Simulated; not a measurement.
# SnTaI3, LC-ωPBE: a self-consistent calculation at fixed positions

Program: an electronic-structure code (development build), plane waves with its own PAW datasets. The cell is a known structure type with other elements put in, at an estimated volume. It was generated, and needn't be a real material.

## Input

Lengths are in Å, energies in eV and positions fractional. Keys for the starting density, mixing and convergence are left out.

```yaml
crystal:
  lattice:
    - [5.463458, 0.0, 0.0]
    - [0.0, 5.463458, 0.0]
    - [0.0, 0.0, 5.463458]
  atoms:
    - { symbol: Sn, position: [0.0, 0.0, 0.0] }
    - { symbol: Ta, position: [0.5, 0.5, 0.5] }
    - { symbol: I, position: [0.0, 0.5, 0.5] }
    - { symbol: I, position: [0.5, 0.0, 0.5] }
    - { symbol: I, position: [0.5, 0.5, 0.0] }
kpoints:
  mp_grid: { grid: [2, 2, 2], shift: [0, 0, 0] }
magnetization:
  spin_polarized: false
scf:
  occupations: { method: fermi_dirac }
hamiltonian:
  pseudopotentials: { kind: paw }
  xc: lc_wpbe
basis:
  ecutwfc: 420
```

## Result

The hybrid ran on the mesh above. Its free energy and density were then corrected to a 4×4×4 mesh, by adding the change that a PBE run showed between the two meshes.

- Free energy: -38472.6737 eV per cell, -7694.5347 eV per atom (its zero depends on the PAW datasets)
- Valence electrons: 78
- k-points at the start of the run: 4
- Spin: not polarised

Electrons near each atom are the smooth valence density's integral over a sphere (radii in Å: Sn 1.40, Ta 1.40, I 1.40). The spheres may overlap, only waves up to 11 Å⁻¹ are summed, and the values aren't ionic charges.

| Atom | Electrons |
|---|---|
| Sn 1 | 11.85 |
| Ta 2 | 11.11 |
| I 3 | 15.15 |
| I 4 | 15.15 |
| I 5 | 15.15 |

Long-wave Fourier components of the smooth valence density, as its integral over the cell times exp(-iG·r), in electrons:

| h k l | d, Å | Re | Im |
|---|---|---|---|
| 0 0 1 | 5.463 | -12.9 | 0.00 |
| 0 1 0 | 5.463 | -12.9 | 0.00 |
| 1 0 0 | 5.463 | -12.9 | 0.00 |
| 0 1 1 | 3.863 | 5.76 | 0.00 |
| 0 1 -1 | 3.863 | 5.76 | 0.00 |
| 1 0 1 | 3.863 | 5.76 | 0.00 |
| 1 0 -1 | 3.863 | 5.76 | 0.00 |
| 1 1 0 | 3.863 | 5.76 | 0.00 |
| 1 -1 0 | 3.863 | 5.76 | 0.00 |
| 1 1 1 | 3.154 | 33.0 | 0.00 |
| 1 1 -1 | 3.154 | 33.0 | 0.00 |
| 1 -1 1 | 3.154 | 33.0 | 0.00 |
| 1 -1 -1 | 3.154 | 33.0 | 0.00 |
| 0 0 2 | 2.732 | 40.8 | 0.00 |

This state isn't known to be the ground state.
